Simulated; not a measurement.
# Mn3Rh3Ge3, r2SCAN with spin-orbit coupling: a self-consistent calculation at fixed positions

Program: an electronic-structure code (development build), plane waves with its own PAW datasets. The cell is a known structure type with other elements put in, then strained and with its atoms displaced. It was generated, and needn't be a real material.

## Input

Lengths are in Å, energies in eV and positions fractional. Keys for the starting density, mixing and convergence are left out.

```yaml
crystal:
  lattice:
    - [6.40789, -0.057077, 0.037673]
    - [-3.253375, 5.672336, -0.11463]
    - [0.021585, -0.063378, 3.697946]
  atoms:
    - { symbol: Mn, position: [0.573047, 0.994772, 0.519073] }
    - { symbol: Mn, position: [0.422729, 0.423691, 0.500252] }
    - { symbol: Mn, position: [0.986761, 0.578306, 0.476992] }
    - { symbol: Rh, position: [0.261448, 0.010116, 0.027575] }
    - { symbol: Rh, position: [0.737838, 0.73704, 0.983879] }
    - { symbol: Rh, position: [0.999779, 0.257517, 0.999689] }
    - { symbol: Ge, position: [0.998109, 0.996434, 0.515428] }
    - { symbol: Ge, position: [0.318339, 0.659214, 0.996273] }
    - { symbol: Ge, position: [0.675854, 0.335203, 0.014476] }
kpoints:
  mp_grid: { grid: [3, 3, 5], shift: [0.5, 0.0, 0.0] }
magnetization:
  noncollinear: true
  spin_orbit: true
scf:
  occupations: { method: cold, width: 0.0482 }
hamiltonian:
  pseudopotentials: { kind: paw_fr }
  xc: r2scan
basis:
  ecutwfc: 500
```

## Result

- Free energy: -43831.5490 eV per cell, -4870.1721 eV per atom (its zero depends on the PAW datasets)
- Energy extrapolated to zero smearing: -43831.5504 eV per cell
- Valence electrons: 138
- k-points at the start of the run: 23
- Spin: spinor wavefunctions, with every site's spin moment under 0.01 μB

Electrons near each atom are the smooth valence density's integral over a sphere (radii in Å: Mn 1.40, Rh 1.40, Ge 1.40). The spheres may overlap, only waves up to 11 Å⁻¹ are summed, and the values aren't ionic charges.

| Atom | Electrons |
|---|---|
| Mn 1 | 14.25 |
| Mn 2 | 14.28 |
| Mn 3 | 14.35 |
| Rh 4 | 16.48 |
| Rh 5 | 16.47 |
| Rh 6 | 16.51 |
| Ge 7 | 13.51 |
| Ge 8 | 13.38 |
| Ge 9 | 13.47 |

Long-wave Fourier components of the smooth valence density, as the integral over the cell of the density times exp(-iG·r), in electrons:

| h k l | d, Å | Re | Im |
|---|---|---|---|
| 0 1 0 | 5.641 | 1.95 | -0.34 |
| 1 -1 0 | 5.613 | 3.33 | -1.11 |
| 1 0 0 | 5.530 | 3.76 | 0.77 |
| 0 0 1 | 3.696 | 13.2 | -0.82 |
| 1 -2 0 | 3.268 | 4.63 | -4.66 |
| 1 1 0 | 3.219 | 3.02 | -5.67 |
| 2 -1 0 | 3.203 | 5.40 | 3.38 |
| 0 1 -1 | 3.141 | -1.09 | -3.50 |
| 1 -1 1 | 3.126 | -6.99 | 3.57 |
| 1 0 -1 | 3.083 | 1.81 | 0.57 |
| 1 0 1 | 3.063 | -3.07 | -2.12 |
| 1 -1 -1 | 3.050 | 1.59 | -1.72 |
| 0 1 1 | 3.045 | -4.14 | 0.36 |
| 0 2 0 | 2.820 | 12.1 | -1.33 |

A later search on this cell and these settings reached a state 803 meV per atom lower, so the state above isn't the ground state.
